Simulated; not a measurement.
# SnS4Sr, a composed functional: a self-consistent calculation at fixed positions

Program: an electronic-structure code (development build), plane waves with its own PAW datasets. The system is an isolated atom, molecule or cluster in a periodic box.

## Input

Lengths are in Å, energies in eV and positions fractional. Keys for the starting density, mixing and convergence are left out.

```yaml
crystal:
  lattice:
    - [12.199974, 0.0, 0.0]
    - [0.0, 11.204755, 0.0]
    - [0.0, 0.0, 12.31034]
  atoms:
    - { symbol: Sn, position: [0.502534463, 0.521447971, 0.52744692] }
    - { symbol: S, position: [0.675191711, 0.494725307, 0.551238889] }
    - { symbol: S, position: [0.415930303, 0.646341879, 0.678103724] }
    - { symbol: S, position: [0.392354438, 0.353658121, 0.536504586] }
    - { symbol: S, position: [0.448071456, 0.611718098, 0.374207097] }
    - { symbol: Sr, position: [0.324808289, 0.411158754, 0.321896276] }
kpoints:
  mp_grid: { grid: [1, 1, 1], shift: [0.0, 0.0, 0.0] }
magnetization:
  spin_polarized: false
scf:
  occupations: { method: fermi_dirac, width: 0.0183 }
  lower_state_search: "off"
hamiltonian:
  pseudopotentials: { kind: paw }
  xc: { exchange: { b88: 0.8, slater: 0.2 }, correlation: pbe }
basis:
  ecutwfc: 420
```

## Result

- Free energy: -13104.0922 eV per cell, -2184.0154 eV per atom (its zero depends on the PAW datasets)
- Energy extrapolated to zero smearing: -13104.0667 eV per cell
- Valence electrons: 48
- k-points at the start of the run: 1
- Spin: not polarised

Electrons near each atom are the smooth valence density's integral over a sphere (radii in Å: Sn 1.40, S 1.32, Sr 1.40). The spheres may overlap, only waves up to 11 Å⁻¹ are summed, and the values aren't ionic charges.

| Atom | Electrons |
|---|---|
| Sn 1 | 12.75 |
| S 2 | 5.30 |
| S 3 | 4.96 |
| S 4 | 5.29 |
| S 5 | 5.37 |
| Sr 6 | 8.02 |

Long-wave Fourier components of the smooth valence density, as its integral over the cell times exp(-iG·r), in electrons:

| h k l | d, Å | Re | Im |
|---|---|---|---|
| 0 0 1 | 12.310 | -35.2 | -1.24 |
| 1 0 0 | 12.200 | -35.4 | -10.9 |
| 0 1 0 | 11.205 | -37.8 | 0.83 |
| 1 0 1 | 8.665 | 20.7 | 3.40 |
| 1 0 -1 | 8.665 | 33.0 | 5.38 |
| 0 1 1 | 8.286 | 24.2 | 2.07 |
| 0 1 -1 | 8.286 | 32.8 | -1.28 |
| 1 1 0 | 8.252 | 24.7 | 2.90 |
| 1 -1 0 | 8.252 | 30.9 | 9.63 |
| 1 1 1 | 6.855 | -11.5 | 3.65 |
| 1 1 -1 | 6.855 | -27.3 | -4.42 |
| 1 -1 1 | 6.855 | -20.5 | -6.42 |
| 1 -1 -1 | 6.855 | -28.1 | 0.63 |
| 0 0 2 | 6.155 | 12.0 | -1.88 |

This state isn't known to be the ground state.
